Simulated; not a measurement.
# Ge6Lu6Ir4, PBE: a self-consistent calculation at fixed positions

Program: an electronic-structure code (development build), plane waves with its own PAW datasets. The cell is disordered. It was generated, and needn't be a real material.

## Input

Lengths are in Å, energies in eV and positions fractional. Keys for the starting density, mixing and convergence are left out.

```yaml
crystal:
  lattice:
    - [6.520622, 0.118909, 0.104735]
    - [-1.007834, 6.642035, 1.026808]
    - [1.38956, 0.763401, 8.131809]
  atoms:
    - { symbol: Ge, position: [0.164636, 0.745467, 0.404636] }
    - { symbol: Ge, position: [0.213974, 0.0371, 0.940313] }
    - { symbol: Lu, position: [0.901055, 0.195219, 0.13631] }
    - { symbol: Lu, position: [0.994263, 0.361805, 0.735253] }
    - { symbol: Lu, position: [0.779656, 0.494934, 0.42102] }
    - { symbol: Lu, position: [0.827112, 0.757039, 0.046026] }
    - { symbol: Ir, position: [0.618293, 0.039335, 0.840711] }
    - { symbol: Ir, position: [0.031146, 0.801347, 0.694335] }
    - { symbol: Ir, position: [0.969782, 0.124981, 0.47915] }
    - { symbol: Ir, position: [0.630833, 0.870858, 0.46516] }
    - { symbol: Ge, position: [0.630577, 0.694547, 0.769619] }
    - { symbol: Ge, position: [0.222022, 0.60534, 0.901952] }
    - { symbol: Ge, position: [0.403433, 0.852582, 0.132443] }
    - { symbol: Ge, position: [0.186572, 0.497231, 0.235278] }
    - { symbol: Lu, position: [0.373096, 0.153302, 0.585133] }
    - { symbol: Lu, position: [0.481217, 0.335973, 0.031611] }
kpoints:
  mp_grid: { grid: [3, 3, 3], shift: [0.5, 0.0, 0.5] }
magnetization:
  spin_polarized: false
scf:
  occupations: { method: fermi_dirac }
  lower_state_search: "off"
hamiltonian:
  pseudopotentials: { kind: paw }
  xc: pbe
basis:
  ecutwfc: 420
```

## Result

- Free energy: -161906.3674 eV per cell, -10119.1480 eV per atom (its zero depends on the PAW datasets)
- Energy extrapolated to zero smearing: -161906.1738 eV per cell
- Valence electrons: 302
- k-points at the start of the run: 14
- Spin: not polarised

Electrons near each atom are the smooth valence density's integral over a sphere (radii in Å: Ge 1.40, Lu 1.40, Ir 1.40). The spheres may overlap, only waves up to 11 Å⁻¹ are summed, and the values aren't ionic charges.

| Atom | Electrons |
|---|---|
| Ge 1 | 13.04 |
| Ge 2 | 13.22 |
| Lu 3 | 22.90 |
| Lu 4 | 22.96 |
| Lu 5 | 22.95 |
| Lu 6 | 22.94 |
| Ir 7 | 15.99 |
| Ir 8 | 16.06 |
| Ir 9 | 15.89 |
| Ir 10 | 15.78 |
| Ge 11 | 13.16 |
| Ge 12 | 13.08 |
| Ge 13 | 13.18 |
| Ge 14 | 13.17 |
| Lu 15 | 22.92 |
| Lu 16 | 22.97 |

Long-wave Fourier components of the smooth valence density, as its integral over the cell times exp(-iG·r), in electrons:

| h k l | d, Å | Re | Im |
|---|---|---|---|
| 0 0 1 | 7.897 | 13.8 | 12.9 |
| 0 1 0 | 6.538 | 5.72 | -4.33 |
| 1 0 0 | 6.311 | 23.0 | 13.0 |
| 0 1 1 | 5.773 | 0.05 | 14.8 |
| 1 0 1 | 5.561 | -6.47 | -7.21 |
| 1 -1 0 | 4.997 | -9.14 | -2.07 |
| 0 1 -1 | 4.524 | -4.82 | -10.9 |
| 1 0 -1 | 4.475 | -23.0 | -2.18 |
| 1 1 1 | 4.273 | 10.0 | -1.11 |
| 1 -1 -1 | 4.247 | 1.95 | 8.46 |
| 1 -1 1 | 4.199 | 23.9 | 14.4 |
| 1 1 0 | 4.190 | -26.2 | -6.98 |
| 0 0 2 | 3.949 | 34.3 | -12.3 |
| 0 1 2 | 3.816 | -5.81 | -23.3 |

This state isn't known to be the ground state.
